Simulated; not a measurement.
# F12Fe2Nb, r2SCAN: a self-consistent calculation at fixed positions

Program: an electronic-structure code (development build), plane waves with its own PAW datasets. The cell is a crystal's, with a point defect. It was generated, and needn't be a real material.

## Input

Lengths are in Å, energies in eV and positions fractional. Keys for the starting density, mixing and convergence are left out.

```yaml
crystal:
  lattice:
    - [5.398781, 3.138234, -4.671357]
    - [-2.697581, 4.725047, 0.013896]
    - [2.695443, 1.587667, 4.679171]
  atoms:
    - { symbol: F, position: [0.041739, 0.208807, 0.314078] }
    - { symbol: F, position: [0.548656, 0.709205, 0.789148] }
    - { symbol: F, position: [0.250848, 0.595668, 0.505406] }
    - { symbol: F, position: [0.737604, 0.100113, 0.003681] }
    - { symbol: F, position: [0.448576, 0.211779, 0.733554] }
    - { symbol: F, position: [0.953599, 0.699668, 0.221943] }
    - { symbol: F, position: [0.454646, 0.276455, 0.18947] }
    - { symbol: F, position: [0.951548, 0.793835, 0.674777] }
    - { symbol: F, position: [0.253906, 0.925104, 0.996412] }
    - { symbol: F, position: [0.75929, 0.416317, 0.517765] }
    - { symbol: F, position: [0.048651, 0.300728, 0.783245] }
    - { symbol: F, position: [0.550087, 0.803595, 0.290397] }
    - { symbol: Fe, position: [0.004564, 0.005932, 0.002665], spin: 4.0 }
    - { symbol: Fe, position: [0.483995, 0.509091, 0.506252], spin: 4.0 }
    - { symbol: Nb, position: [0.512448, 0.005597, 0.998068], spin: 1.0 }
kpoints:
  mp_grid: { grid: [3, 4, 3], shift: [0.0, 0.0, 0.0] }
magnetization:
  spin_polarized: true
scf:
  occupations: { method: fermi_dirac }
hamiltonian:
  pseudopotentials: { kind: paw }
  xc: r2scan
total_charge: 1
basis:
  ecutwfc: 500
```

## Result

- Free energy: -23251.5746 eV per cell, -1550.1050 eV per atom (its zero depends on the PAW datasets)
- Energy extrapolated to zero smearing: -23251.5010 eV per cell
- Valence electrons: 128
- k-points at the start of the run: 19
- Spin: collinear
- Total spin moment of the cell: about 12.0 μB

Electrons near each atom are the smooth valence density's integral over a sphere (radii in Å: F 0.96, Fe 1.40, Nb 1.40). The spheres may overlap, only waves up to 11 Å⁻¹ are summed, and the values aren't ionic charges. The spin moments are the program's own, from other spheres that don't overlap.

| Atom | Electrons | Spin moment, μB |
|---|---|---|
| F 1 | 6.46 | 0.56 |
| F 2 | 6.74 | 0.06 |
| F 3 | 6.59 | 0.35 |
| F 4 | 6.77 | 0.02 |
| F 5 | 6.76 | 0.04 |
| F 6 | 6.46 | 0.54 |
| F 7 | 6.75 | 0.03 |
| F 8 | 6.41 | 0.65 |
| F 9 | 6.72 | 0.06 |
| F 10 | 6.50 | 0.43 |
| F 11 | 6.49 | 0.51 |
| F 12 | 6.73 | 0.04 |
| Fe 13 | 14.88 | 3.99 |
| Fe 14 | 15.14 | 3.87 |
| Nb 15 | 11.83 | 0.01 |

Long-wave Fourier components of the smooth valence density, as its integral over the cell times exp(-iG·r), in electrons:

| h k l | d, Å | Re | Im |
|---|---|---|---|
| 1 0 0 | 7.787 | -10.9 | -0.87 |
| 0 0 1 | 5.620 | 8.36 | 1.58 |
| 0 1 0 | 5.441 | 9.93 | -0.84 |
| 1 0 -1 | 4.676 | 11.1 | 2.31 |
| 1 1 0 | 4.471 | 13.9 | 0.13 |
| 1 -1 0 | 4.449 | 15.6 | 1.61 |
| 1 0 1 | 4.447 | 12.4 | -0.68 |
| 0 1 1 | 3.929 | 51.0 | -7.28 |
| 2 0 0 | 3.894 | 48.0 | 0.75 |
| 0 1 -1 | 3.890 | 48.8 | -2.44 |
| 1 -1 -1 | 3.555 | -8.11 | -4.69 |
| 1 1 -1 | 3.538 | -9.34 | -0.61 |
| 1 1 1 | 3.462 | -7.07 | 1.61 |
| 1 -1 1 | 3.425 | -8.34 | -2.20 |

This state isn't known to be the ground state.
